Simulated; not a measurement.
# NdSn3, PBEsol: a self-consistent calculation at fixed positions

Program: an electronic-structure code (development build), plane waves with its own PAW datasets. The cell matches entry 1523883 of the Crystallography Open Database, at 1.034 times its volume per atom.

## Input

Lengths are in Å, energies in eV and positions fractional. Keys for the starting density, mixing and convergence are left out.

```yaml
crystal:
  lattice:
    - [4.758535, 0.0, 0.0]
    - [0.0, 4.758535, 0.0]
    - [0.0, 0.0, 4.758535]
  atoms:
    - { symbol: Nd, position: [0.0, 0.0, 0.0] }
    - { symbol: Sn, position: [0.0, 0.5, 0.5] }
    - { symbol: Sn, position: [0.5, 0.0, 0.5] }
    - { symbol: Sn, position: [0.5, 0.5, 0.0] }
kpoints:
  mp_grid: { grid: [4, 4, 4], shift: [0.0, 0.0, 0.0] }
magnetization:
  spin_polarized: false
scf:
  occupations: { method: gaussian, width: 0.0326 }
  lower_state_search: "off"
hamiltonian:
  pseudopotentials: { kind: paw }
  xc: pbesol
basis:
  ecutwfc: 420
```

## Result

- Free energy: -25085.7533 eV per cell, -6271.4383 eV per atom (its zero depends on the PAW datasets)
- Energy extrapolated to zero smearing: -25085.7493 eV per cell
- Valence electrons: 56
- k-points at the start of the run: 10
- Spin: not polarised

Electrons near each atom are the smooth valence density's integral over a sphere (radii in Å: Nd 1.40, Sn 1.40). The spheres may overlap, only waves up to 11 Å⁻¹ are summed, and the values aren't ionic charges.

| Atom | Electrons |
|---|---|
| Nd 1 | 11.55 |
| Sn 2 | 12.20 |
| Sn 3 | 12.20 |
| Sn 4 | 12.20 |

Long-wave Fourier components of the smooth valence density, as its integral over the cell times exp(-iG·r), in electrons:

| h k l | d, Å | Re | Im |
|---|---|---|---|
| 0 0 1 | 4.758 | -0.97 | 0.00 |
| 0 1 0 | 4.758 | -0.97 | 0.00 |
| 1 0 0 | 4.758 | -0.97 | 0.00 |
| 0 1 1 | 3.365 | -1.54 | 0.00 |
| 0 1 -1 | 3.365 | -1.54 | 0.00 |
| 1 0 1 | 3.365 | -1.54 | 0.00 |
| 1 0 -1 | 3.365 | -1.54 | 0.00 |
| 1 1 0 | 3.365 | -1.54 | 0.00 |
| 1 -1 0 | 3.365 | -1.54 | 0.00 |
| 1 1 1 | 2.747 | 28.2 | 0.00 |
| 1 1 -1 | 2.747 | 28.2 | 0.00 |
| 1 -1 1 | 2.747 | 28.2 | 0.00 |
| 1 -1 -1 | 2.747 | 28.2 | 0.00 |
| 0 0 2 | 2.379 | 23.9 | 0.00 |

This state isn't known to be the ground state.
